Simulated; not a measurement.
# TbDy7, PBE: a self-consistent calculation at fixed positions

Program: an electronic-structure code (development build), plane waves with its own PAW datasets. The system is an isolated atom, molecule or cluster in a periodic box.

## Input

Lengths are in Å, energies in eV and positions fractional. Keys for the starting density, mixing and convergence are left out.

```yaml
crystal:
  lattice:
    - [12.832882, 0.0, 0.0]
    - [0.0, 11.801298, 0.0]
    - [0.0, 0.0, 12.794114]
  atoms:
    - { symbol: Tb, position: [0.46634221, 0.539342029, 0.513705938] }
    - { symbol: Dy, position: [0.558173505, 0.576291538, 0.293156672] }
    - { symbol: Dy, position: [0.508854499, 0.31781927, 0.401933231] }
    - { symbol: Dy, position: [0.553412841, 0.68218073, 0.702879915] }
    - { symbol: Dy, position: [0.513184206, 0.387140824, 0.706843328] }
    - { symbol: Dy, position: [0.292271044, 0.538450402, 0.357071784] }
    - { symbol: Dy, position: [0.707728956, 0.576225596, 0.503610292] }
    - { symbol: Dy, position: [0.296542524, 0.619837075, 0.662097264] }
kpoints:
  mp_grid: { grid: [1, 1, 1], shift: [0.0, 0.0, 0.0] }
magnetization:
  spin_polarized: false
scf:
  occupations: { method: fermi_dirac, width: 0.0982 }
  lower_state_search: "off"
hamiltonian:
  pseudopotentials: { kind: paw }
  xc: pbe
total_charge: 1
basis:
  ecutwfc: 420
```

## Result

- Free energy: -84140.1488 eV per cell, -10517.5186 eV per atom (its zero depends on the PAW datasets)
- Energy extrapolated to zero smearing: -84136.9907 eV per cell
- Valence electrons: 158
- k-points at the start of the run: 1
- Spin: not polarised

Electrons near each atom are the smooth valence density's integral over a sphere (radii in Å: Tb 1.40, Dy 1.40). The spheres may overlap, only waves up to 11 Å⁻¹ are summed, and the values aren't ionic charges.

| Atom | Electrons |
|---|---|
| Tb 1 | 17.19 |
| Dy 2 | 17.90 |
| Dy 3 | 17.86 |
| Dy 4 | 17.88 |
| Dy 5 | 17.83 |
| Dy 6 | 17.86 |
| Dy 7 | 17.88 |
| Dy 8 | 17.86 |

Long-wave Fourier components of the smooth valence density, as its integral over the cell times exp(-iG·r), in electrons:

| h k l | d, Å | Re | Im |
|---|---|---|---|
| 1 0 0 | 12.833 | -108 | -6.46 |
| 0 0 1 | 12.794 | -91.6 | 10.6 |
| 0 1 0 | 11.801 | -115 | 27.3 |
| 1 0 1 | 9.060 | 59.3 | -8.05 |
| 1 0 -1 | 9.060 | 57.9 | 11.1 |
| 1 1 0 | 8.687 | 77.0 | 1.48 |
| 1 -1 0 | 8.687 | 72.2 | 14.6 |
| 0 1 1 | 8.675 | 55.0 | -12.5 |
| 0 1 -1 | 8.675 | 82.8 | -12.5 |
| 1 1 1 | 7.187 | -33.4 | 3.87 |
| 1 1 -1 | 7.187 | -50.1 | -10.3 |
| 1 -1 1 | 7.187 | -49.1 | -3.81 |
| 1 -1 -1 | 7.187 | -33.3 | 0.97 |
| 2 0 0 | 6.416 | 32.3 | -10.6 |

This state isn't known to be the ground state.
